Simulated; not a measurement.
# ScF6Pd, r2SCAN: a self-consistent calculation at fixed positions

Program: an electronic-structure code (development build), plane waves with its own PAW datasets. The cell is a known structure type with other elements put in, then strained and with its atoms displaced. It was generated, and needn't be a real material.

## Input

Lengths are in Å, energies in eV and positions fractional. Keys for the starting density, mixing and convergence are left out.

```yaml
crystal:
  lattice:
    - [5.015555, 0.003375, 0.011125]
    - [-2.504855, 4.368169, 0.008682]
    - [0.007625, -2.89908, 4.325075]
  atoms:
    - { symbol: Sc, position: [0.023736, 0.988471, 0.007327] }
    - { symbol: F, position: [0.246495, 0.907599, 0.722066] }
    - { symbol: F, position: [0.822575, 0.053935, 0.759125] }
    - { symbol: F, position: [0.601471, 0.499853, 0.749806] }
    - { symbol: F, position: [0.741091, 0.135217, 0.247117] }
    - { symbol: F, position: [0.171576, 0.917149, 0.296301] }
    - { symbol: F, position: [0.368777, 0.435108, 0.193046] }
    - { symbol: Pd, position: [0.482281, 0.945085, 0.466502] }
kpoints:
  mp_grid: { grid: [4, 5, 4], shift: [0.0, 0.0, 0.5] }
magnetization:
  spin_polarized: false
scf:
  occupations: { method: fermi_dirac }
  lower_state_search: "off"
hamiltonian:
  pseudopotentials: { kind: paw }
  xc: r2scan
basis:
  ecutwfc: 500
```

## Result

- Free energy: -13986.2950 eV per cell, -1748.2869 eV per atom (its zero depends on the PAW datasets)
- Energy extrapolated to zero smearing: -13986.2349 eV per cell
- Valence electrons: 71
- k-points at the start of the run: 40
- Spin: not polarised

Electrons near each atom are the smooth valence density's integral over a sphere (radii in Å: Sc 1.40, F 0.96, Pd 1.40). The spheres may overlap, only waves up to 11 Å⁻¹ are summed, and the values aren't ionic charges.

| Atom | Electrons |
|---|---|
| Sc 1 | 11.22 |
| F 2 | 6.91 |
| F 3 | 6.83 |
| F 4 | 6.75 |
| F 5 | 6.78 |
| F 6 | 6.96 |
| F 7 | 6.88 |
| Pd 8 | 18.59 |

Long-wave Fourier components of the smooth valence density, as its integral over the cell times exp(-iG·r), in electrons:

| h k l | d, Å | Re | Im |
|---|---|---|---|
| 0 0 1 | 4.335 | -6.04 | -2.64 |
| 1 0 0 | 4.136 | -9.86 | -3.32 |
| 0 1 -1 | 4.134 | -4.65 | -4.30 |
| 1 -1 0 | 4.122 | -2.72 | -1.13 |
| 0 1 0 | 3.638 | 27.4 | 2.21 |
| 1 -1 1 | 3.615 | 25.1 | 3.84 |
| 1 0 -1 | 3.605 | 24.0 | 0.01 |
| 1 0 1 | 2.614 | 7.96 | 2.81 |
| 1 -1 -1 | 2.603 | 14.3 | -3.89 |
| 0 1 -2 | 2.600 | 10.2 | -2.02 |
| 1 1 -1 | 2.521 | 5.19 | 4.37 |
| 1 -2 1 | 2.518 | 3.23 | -1.07 |
| 2 -1 0 | 2.508 | -3.77 | -4.18 |
| 0 1 1 | 2.241 | -9.25 | -5.65 |

This state isn't known to be the ground state.
